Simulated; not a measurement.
# Sb6S4, PBE: a self-consistent calculation at fixed positions

Program: an electronic-structure code (development build), plane waves with its own PAW datasets. The cell is a known structure type with other elements put in, then strained and with its atoms displaced. It was generated, and needn't be a real material.

## Input

Lengths are in Å, energies in eV and positions fractional. Keys for the starting density, mixing and convergence are left out.

```yaml
crystal:
  lattice:
    - [-0.005798, 3.951488, -0.007457]
    - [5.34995, -1.983616, 0.00916]
    - [-0.061229, 1.997091, -11.249014]
  atoms:
    - { symbol: Sb, position: [0.975461, 0.720321, 0.812681] }
    - { symbol: Sb, position: [0.04634, 0.263324, 0.178501] }
    - { symbol: Sb, position: [0.804781, 0.225884, 0.596132] }
    - { symbol: Sb, position: [0.205172, 0.766773, 0.384961] }
    - { symbol: Sb, position: [0.359986, 0.765807, 0.993954] }
    - { symbol: Sb, position: [0.596986, 0.213966, 0.01994] }
    - { symbol: S, position: [0.197024, 0.189104, 0.761671] }
    - { symbol: S, position: [0.799171, 0.811821, 0.232145] }
    - { symbol: S, position: [0.599644, 0.790302, 0.599838] }
    - { symbol: S, position: [0.415677, 0.221938, 0.413571] }
kpoints:
  mp_grid: { grid: [5, 4, 2], shift: [0.5, 0.5, 0.5] }
magnetization:
  spin_polarized: false
scf:
  occupations: { method: fermi_dirac }
  lower_state_search: "off"
hamiltonian:
  pseudopotentials: { kind: paw }
  xc: pbe
basis:
  ecutwfc: 420
```

## Result

- Free energy: -42514.4060 eV per cell, -4251.4406 eV per atom (its zero depends on the PAW datasets)
- Energy extrapolated to zero smearing: -42514.4000 eV per cell
- Valence electrons: 114
- k-points at the start of the run: 20
- Spin: not polarised

Electrons near each atom are the smooth valence density's integral over a sphere (radii in Å: Sb 1.40, S 1.32). The spheres may overlap, only waves up to 11 Å⁻¹ are summed, and the values aren't ionic charges.

| Atom | Electrons |
|---|---|
| Sb 1 | 13.01 |
| Sb 2 | 13.19 |
| Sb 3 | 13.00 |
| Sb 4 | 12.93 |
| Sb 5 | 13.35 |
| Sb 6 | 13.43 |
| S 7 | 5.26 |
| S 8 | 5.34 |
| S 9 | 5.34 |
| S 10 | 5.30 |

Long-wave Fourier components of the smooth valence density, as its integral over the cell times exp(-iG·r), in electrons:

| h k l | d, Å | Re | Im |
|---|---|---|---|
| 0 0 1 | 11.245 | 9.35 | -1.80 |
| 0 0 2 | 5.623 | 8.46 | -3.06 |
| 0 1 0 | 5.347 | 9.18 | 0.03 |
| 0 1 -1 | 4.840 | 4.50 | 1.84 |
| 0 1 1 | 4.817 | -6.73 | -0.08 |
| 0 1 -2 | 3.887 | 35.1 | -1.05 |
| 0 1 2 | 3.863 | -27.1 | -5.07 |
| 0 0 3 | 3.748 | 7.98 | -3.02 |
| 1 -1 1 | 3.664 | 6.71 | -1.86 |
| 1 -1 0 | 3.657 | -23.4 | -0.27 |
| 1 0 1 | 3.655 | -17.3 | -1.96 |
| 1 0 0 | 3.653 | 7.57 | -3.27 |
| 1 -1 2 | 3.333 | 0.06 | -1.24 |
| 1 0 2 | 3.322 | -8.26 | 1.07 |

This state isn't known to be the ground state.
